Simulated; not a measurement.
# Mo4Se8Ga, PBE: a self-consistent calculation at fixed positions

Program: an electronic-structure code (development build), plane waves with its own PAW datasets. The cell is a known structure type with other elements put in, at an estimated volume. It was generated, and needn't be a real material.

## Input

Lengths are in Å, energies in eV and positions fractional. Keys for the starting density, mixing and convergence are left out.

```yaml
crystal:
  lattice:
    - [0.0, 5.149174, 5.149174]
    - [5.149174, 0.0, 5.149174]
    - [5.149174, 5.149174, 0.0]
  atoms:
    - { symbol: Mo, position: [0.3974, 0.3974, 0.3974] }
    - { symbol: Mo, position: [0.8078, 0.3974, 0.3974] }
    - { symbol: Mo, position: [0.3974, 0.3974, 0.8078] }
    - { symbol: Mo, position: [0.3974, 0.8078, 0.3974] }
    - { symbol: Se, position: [0.6343, 0.6343, 0.6343] }
    - { symbol: Se, position: [0.0971, 0.6343, 0.6343] }
    - { symbol: Se, position: [0.6343, 0.6343, 0.0971] }
    - { symbol: Se, position: [0.6343, 0.0971, 0.6343] }
    - { symbol: Se, position: [0.135, 0.135, 0.135] }
    - { symbol: Se, position: [0.595, 0.135, 0.135] }
    - { symbol: Se, position: [0.135, 0.135, 0.595] }
    - { symbol: Se, position: [0.135, 0.595, 0.135] }
    - { symbol: Ga, position: [0.0, 0.0, 0.0] }
kpoints:
  mp_grid: { grid: [3, 3, 3], shift: [0.0, 0.0, 0.0] }
magnetization:
  spin_polarized: false
scf:
  occupations: { method: fermi_dirac }
  lower_state_search: "off"
hamiltonian:
  pseudopotentials: { kind: paw }
  xc: pbe
basis:
  ecutwfc: 420
```

## Result

- Free energy: -67367.3538 eV per cell, -5182.1041 eV per atom (its zero depends on the PAW datasets)
- Energy extrapolated to zero smearing: -67367.2347 eV per cell
- Valence electrons: 197
- k-points at the start of the run: 4
- Spin: not polarised

Electrons near each atom are the smooth valence density's integral over a sphere (radii in Å: Mo 1.40, Se 1.40, Ga 1.40). The spheres may overlap, only waves up to 11 Å⁻¹ are summed, and the values aren't ionic charges.

| Atom | Electrons |
|---|---|
| Mo 1 | 12.69 |
| Mo 2 | 12.69 |
| Mo 3 | 12.69 |
| Mo 4 | 12.69 |
| Se 5 | 15.22 |
| Se 6 | 15.22 |
| Se 7 | 15.22 |
| Se 8 | 15.22 |
| Se 9 | 15.11 |
| Se 10 | 15.11 |
| Se 11 | 15.11 |
| Se 12 | 15.11 |
| Ga 13 | 12.25 |

Long-wave Fourier components of the smooth valence density, as its integral over the cell times exp(-iG·r), in electrons:

| h k l | d, Å | Re | Im |
|---|---|---|---|
| 0 0 1 | 5.946 | -12.9 | -10.5 |
| 0 1 0 | 5.946 | -12.9 | -10.5 |
| 1 0 0 | 5.946 | -12.9 | -10.5 |
| 1 1 1 | 5.946 | -12.9 | 10.5 |
| 0 1 1 | 5.149 | 10.3 | 0.00 |
| 1 0 1 | 5.149 | 10.3 | 0.00 |
| 1 1 0 | 5.149 | 10.3 | 0.00 |
| 0 1 -1 | 3.641 | 14.1 | 0.00 |
| 1 0 -1 | 3.641 | 14.1 | 0.00 |
| 1 1 2 | 3.641 | 14.1 | 0.00 |
| 1 2 1 | 3.641 | 14.1 | 0.00 |
| 1 -1 0 | 3.641 | 14.1 | 0.00 |
| 2 1 1 | 3.641 | 14.1 | 0.00 |
| 0 1 2 | 3.105 | 16.4 | -10.6 |

This state isn't known to be the ground state.
